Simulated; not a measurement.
# B2Na6, a composed functional: a self-consistent calculation at fixed positions

Program: an electronic-structure code (development build), plane waves with its own PAW datasets. The cell is a known structure type with other elements put in, at an estimated volume. It was generated, and needn't be a real material.

## Input

Lengths are in Å, energies in eV and positions fractional. Keys for the starting density, mixing and convergence are left out.

```yaml
crystal:
  lattice:
    - [4.880308, 0.0, 0.0]
    - [-2.440154, 4.226474, 0.0]
    - [0.0, 0.0, 8.648931]
  atoms:
    - { symbol: B, position: [0.3333, 0.6667, 0.25] }
    - { symbol: B, position: [0.6666, 0.3333, 0.75] }
    - { symbol: Na, position: [0.0, 0.0, 0.25] }
    - { symbol: Na, position: [0.0, 0.0, 0.75] }
    - { symbol: Na, position: [0.3333, 0.6667, 0.583] }
    - { symbol: Na, position: [0.6666, 0.3333, 0.083] }
    - { symbol: Na, position: [0.3333, 0.6667, 0.917] }
    - { symbol: Na, position: [0.6667, 0.3334, 0.417] }
kpoints:
  mp_grid: { grid: [3, 3, 1], shift: [0, 0, 0] }
magnetization:
  spin_polarized: false
scf:
  occupations: { method: gaussian, width: 0.0334 }
hamiltonian:
  pseudopotentials: { kind: paw }
  xc: { exchange: pbesol, correlation: pbesol, exx: { coeff: 0.448 } }
basis:
  ecutwfc: 420
```

## Result

The hybrid ran on the mesh above. Its free energy and density were then corrected to a 4×4×2 mesh, by adding the change that a PBEsol run showed between the two meshes.

- Free energy: -9193.0654 eV per cell, -1149.1332 eV per atom (its zero depends on the PAW datasets)
- Valence electrons: 60
- k-points at the start of the run: 5
- Spin: not polarised

Electrons near each atom are the smooth valence density's integral over a sphere (radii in Å: B 1.15, Na 1.40). The spheres may overlap, only waves up to 11 Å⁻¹ are summed, and the values aren't ionic charges.

| Atom | Electrons |
|---|---|
| B 1 | 2.10 |
| B 2 | 2.10 |
| Na 3 | 8.34 |
| Na 4 | 8.34 |
| Na 5 | 8.31 |
| Na 6 | 8.31 |
| Na 7 | 8.31 |
| Na 8 | 8.31 |

Long-wave Fourier components of the smooth valence density, as its integral over the cell times exp(-iG·r), in electrons:

| h k l | d, Å | Re | Im |
|---|---|---|---|
| 0 0 2 | 4.324 | -4.17 | 0.00 |
| 0 1 0 | 4.226 | -2.06 | 0.00 |
| 1 0 0 | 4.226 | -2.08 | 0.00 |
| 1 -1 0 | 4.226 | -2.08 | -0.01 |
| 0 1 1 | 3.797 | -9.35 | 0.00 |
| 0 1 -1 | 3.797 | 9.36 | 0.00 |
| 1 0 1 | 3.797 | 9.32 | 0.00 |
| 1 0 -1 | 3.797 | -9.33 | 0.00 |
| 1 -1 1 | 3.797 | -9.32 | 0.00 |
| 1 -1 -1 | 3.797 | 9.32 | 0.00 |
| 0 1 2 | 3.023 | -18.9 | 0.00 |
| 0 1 -2 | 3.023 | -18.9 | 0.00 |
| 1 0 2 | 3.023 | -18.9 | 0.00 |
| 1 0 -2 | 3.023 | -18.9 | 0.00 |

This state isn't known to be the ground state.
